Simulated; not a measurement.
# MnV2O5, PBEsol: a self-consistent calculation at fixed positions

Program: an electronic-structure code (development build), plane waves with its own PAW datasets. The cell is a crystal's, with a point defect. It was generated, and needn't be a real material.

## Input

Lengths are in Å, energies in eV and positions fractional. Keys for the starting density, mixing and convergence are left out.

```yaml
crystal:
  lattice:
    - [-0.065915, 3.621845, 0.025459]
    - [4.614719, -1.897525, -0.006902]
    - [2.560352, -0.093496, -6.218148]
  atoms:
    - { symbol: Mn, position: [0.005476, 0.997637, 0.999237] }
    - { symbol: V, position: [0.817961, 0.620847, 0.636898] }
    - { symbol: V, position: [0.185042, 0.372186, 0.35549] }
    - { symbol: O, position: [0.640331, 0.315113, 0.875793] }
    - { symbol: O, position: [0.329897, 0.683689, 0.108114] }
    - { symbol: O, position: [0.960667, 0.943858, 0.694541] }
    - { symbol: O, position: [0.693607, 0.394513, 0.456843] }
    - { symbol: O, position: [0.307397, 0.603109, 0.573104] }
kpoints:
  mp_grid: { grid: [6, 4, 3], shift: [0.5, 0.0, 0.0] }
magnetization:
  spin_polarized: false
scf:
  occupations: { method: fermi_dirac }
  lower_state_search: "off"
hamiltonian:
  pseudopotentials: { kind: paw }
  xc: pbesol
basis:
  ecutwfc: 420
```

## Result

- Free energy: -12442.1204 eV per cell, -1555.2651 eV per atom (its zero depends on the PAW datasets)
- Energy extrapolated to zero smearing: -12441.8922 eV per cell
- Valence electrons: 71
- k-points at the start of the run: 36
- Spin: not polarised

Electrons near each atom are the smooth valence density's integral over a sphere (radii in Å: Mn 1.40, V 1.40, O 0.95). The spheres may overlap, only waves up to 11 Å⁻¹ are summed, and the values aren't ionic charges.

| Atom | Electrons |
|---|---|
| Mn 1 | 13.95 |
| V 2 | 14.65 |
| V 3 | 12.93 |
| O 4 | 5.65 |
| O 5 | 5.61 |
| O 6 | 5.69 |
| O 7 | 5.74 |
| O 8 | 5.72 |

Long-wave Fourier components of the smooth valence density, as its integral over the cell times exp(-iG·r), in electrons:

| h k l | d, Å | Re | Im |
|---|---|---|---|
| 0 0 1 | 6.221 | -4.92 | 6.47 |
| 0 1 1 | 4.353 | 15.6 | 3.86 |
| 0 1 0 | 4.238 | -9.55 | 1.60 |
| 1 -1 0 | 3.364 | 14.1 | -1.64 |
| 1 0 0 | 3.295 | 13.8 | 0.18 |
| 1 -1 -1 | 3.186 | -10.7 | -3.72 |
| 0 1 2 | 3.139 | 28.3 | -1.71 |
| 0 0 2 | 3.111 | 11.3 | -4.15 |
| 1 0 1 | 3.088 | -10.8 | 1.35 |
| 0 1 -1 | 3.011 | 27.0 | -3.18 |
| 1 -1 1 | 2.775 | 17.4 | 3.79 |
| 1 0 -1 | 2.762 | 17.5 | -4.69 |
| 1 -1 -2 | 2.497 | 5.03 | 0.18 |
| 1 0 2 | 2.431 | 5.08 | -2.87 |

This state isn't known to be the ground state.
